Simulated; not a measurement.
# Au2Os2La, HSE06: a self-consistent calculation at fixed positions

Program: an electronic-structure code (development build), plane waves with its own PAW datasets. The cell is a known structure type with other elements put in, then strained and with its atoms displaced. It was generated, and needn't be a real material.

## Input

Lengths are in Å, energies in eV and positions fractional. Keys for the starting density, mixing and convergence are left out.

```yaml
crystal:
  lattice:
    - [-0.019046, 4.515775, 0.011362]
    - [4.323827, -0.019046, -0.098625]
    - [2.266481, 2.235221, -4.947399]
  atoms:
    - { symbol: Au, position: [0.763447, 0.219502, 0.480647] }
    - { symbol: Au, position: [0.240224, 0.801346, 0.485627] }
    - { symbol: Os, position: [0.402395, 0.44142, 0.212465] }
    - { symbol: Os, position: [0.623503, 0.651325, 0.737196] }
    - { symbol: La, position: [0.02298, 0.004885, 0.991504] }
kpoints:
  mp_grid: { grid: [3, 3, 2], shift: [0, 0, 0] }
magnetization:
  spin_polarized: false
scf:
  occupations: { method: fermi_dirac }
hamiltonian:
  pseudopotentials: { kind: paw }
  xc: hse06
basis:
  ecutwfc: 420
```

## Result

The hybrid ran on the mesh above. Its free energy and density were then corrected to a 5×5×4 mesh, by adding the change that a PBE run showed between the two meshes.

- Free energy: -55327.8643 eV per cell, -11065.5729 eV per atom (its zero depends on the PAW datasets)
- Valence electrons: 81
- k-points at the start of the run: 10
- Spin: not polarised

Electrons near each atom are the smooth valence density's integral over a sphere (radii in Å: Au 1.40, Os 1.40, La 1.40). The spheres may overlap, only waves up to 11 Å⁻¹ are summed, and the values aren't ionic charges.

| Atom | Electrons |
|---|---|
| Au 1 | 18.42 |
| Au 2 | 18.30 |
| Os 3 | 15.13 |
| Os 4 | 15.34 |
| La 5 | 8.16 |

Long-wave Fourier components of the smooth valence density, as its integral over the cell times exp(-iG·r), in electrons:

| h k l | d, Å | Re | Im |
|---|---|---|---|
| 0 0 1 | 4.900 | -21.9 | -2.62 |
| 1 0 0 | 4.109 | -9.76 | 0.53 |
| 1 0 1 | 4.093 | -11.8 | -1.95 |
| 0 1 1 | 4.022 | -17.1 | 1.88 |
| 0 1 0 | 3.888 | -4.23 | 4.54 |
| 1 -1 0 | 3.135 | -0.31 | 2.23 |
| 1 1 1 | 3.109 | -1.37 | -5.18 |
| 1 -1 -1 | 2.686 | 23.6 | -1.50 |
| 0 1 2 | 2.665 | 19.8 | 1.40 |
| 1 1 2 | 2.661 | 22.4 | 2.57 |
| 1 0 -1 | 2.653 | 10.0 | -2.55 |
| 1 0 2 | 2.640 | 13.9 | 2.47 |
| 1 -1 1 | 2.598 | 23.6 | 3.53 |
| 1 1 0 | 2.590 | 25.8 | -3.26 |

This state isn't known to be the ground state.
